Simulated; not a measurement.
# Cr4O6, r2SCAN: a self-consistent calculation at fixed positions

Program: an electronic-structure code (development build), plane waves with its own PAW datasets. The cell is strained, with displaced atoms. It was generated, and needn't be a real material.

## Input

Lengths are in Å, energies in eV and positions fractional. Keys for the starting density, mixing and convergence are left out.

```yaml
crystal:
  lattice:
    - [5.33033566, -0.00069505, -0.00059211]
    - [3.05678166, 4.35715076, 0.00157361]
    - [3.05669182, 1.5897329, 4.06774551]
  atoms:
    - { symbol: Cr, position: [0.10849714, 0.10467066, 0.08835013] }
    - { symbol: Cr, position: [0.41144413, 0.41631564, 0.38796545] }
    - { symbol: Cr, position: [0.86889169, 0.91519118, 0.90921983] }
    - { symbol: Cr, position: [0.58248746, 0.58437364, 0.62723312] }
    - { symbol: O, position: [0.70557399, 0.78536763, 0.25405213] }
    - { symbol: O, position: [0.18983015, 0.71138229, 0.82506871] }
    - { symbol: O, position: [0.80915721, 0.25699517, 0.69427761] }
    - { symbol: O, position: [0.28570426, 0.20668828, 0.7619349] }
    - { symbol: O, position: [0.74504448, 0.31614481, 0.19776546] }
    - { symbol: O, position: [0.17838544, 0.75433631, 0.28609103] }
kpoints:
  mp_grid: { grid: [5, 5, 5], shift: [0.0, 0.5, 0.0] }
magnetization:
  spin_polarized: false
scf:
  occupations: { method: gaussian, width: 0.133 }
  lower_state_search: "off"
hamiltonian:
  pseudopotentials: { kind: paw }
  xc: r2scan
basis:
  ecutwfc: 500
```

## Result

- Free energy: -16912.6623 eV per cell, -1691.2662 eV per atom (its zero depends on the PAW datasets)
- Energy extrapolated to zero smearing: -16912.6371 eV per cell
- Valence electrons: 92
- k-points at the start of the run: 63
- Spin: not polarised

Electrons near each atom are the smooth valence density's integral over a sphere (radii in Å: Cr 1.40, O 0.95). The spheres may overlap, only waves up to 11 Å⁻¹ are summed, and the values aren't ionic charges.

| Atom | Electrons |
|---|---|
| Cr 1 | 19.26 |
| Cr 2 | 18.77 |
| Cr 3 | 19.91 |
| Cr 4 | 17.97 |
| O 5 | 6.53 |
| O 6 | 6.64 |
| O 7 | 6.78 |
| O 8 | 6.73 |
| O 9 | 6.66 |
| O 10 | 6.58 |

Long-wave Fourier components of the smooth valence density, as its integral over the cell times exp(-iG·r), in electrons:

| h k l | d, Å | Re | Im |
|---|---|---|---|
| 1 1 1 | 4.508 | -2.09 | -0.24 |
| 0 0 1 | 4.067 | 3.85 | 0.37 |
| 1 0 0 | 4.065 | 0.36 | 1.22 |
| 0 1 0 | 4.058 | -1.71 | -0.70 |
| 1 1 0 | 3.606 | 22.4 | 0.75 |
| 1 0 1 | 3.604 | 20.3 | 0.33 |
| 0 1 1 | 3.603 | 23.7 | 0.79 |
| 1 1 2 | 2.650 | -35.5 | -0.45 |
| 2 1 1 | 2.650 | -34.4 | -0.20 |
| 1 2 1 | 2.645 | -33.0 | 1.27 |
| 1 0 -1 | 2.462 | 24.4 | -0.44 |
| 0 1 -1 | 2.459 | 23.4 | -0.36 |
| 1 -1 0 | 2.458 | 25.0 | -0.22 |
| 2 1 2 | 2.284 | -2.95 | -2.43 |

This state isn't known to be the ground state.
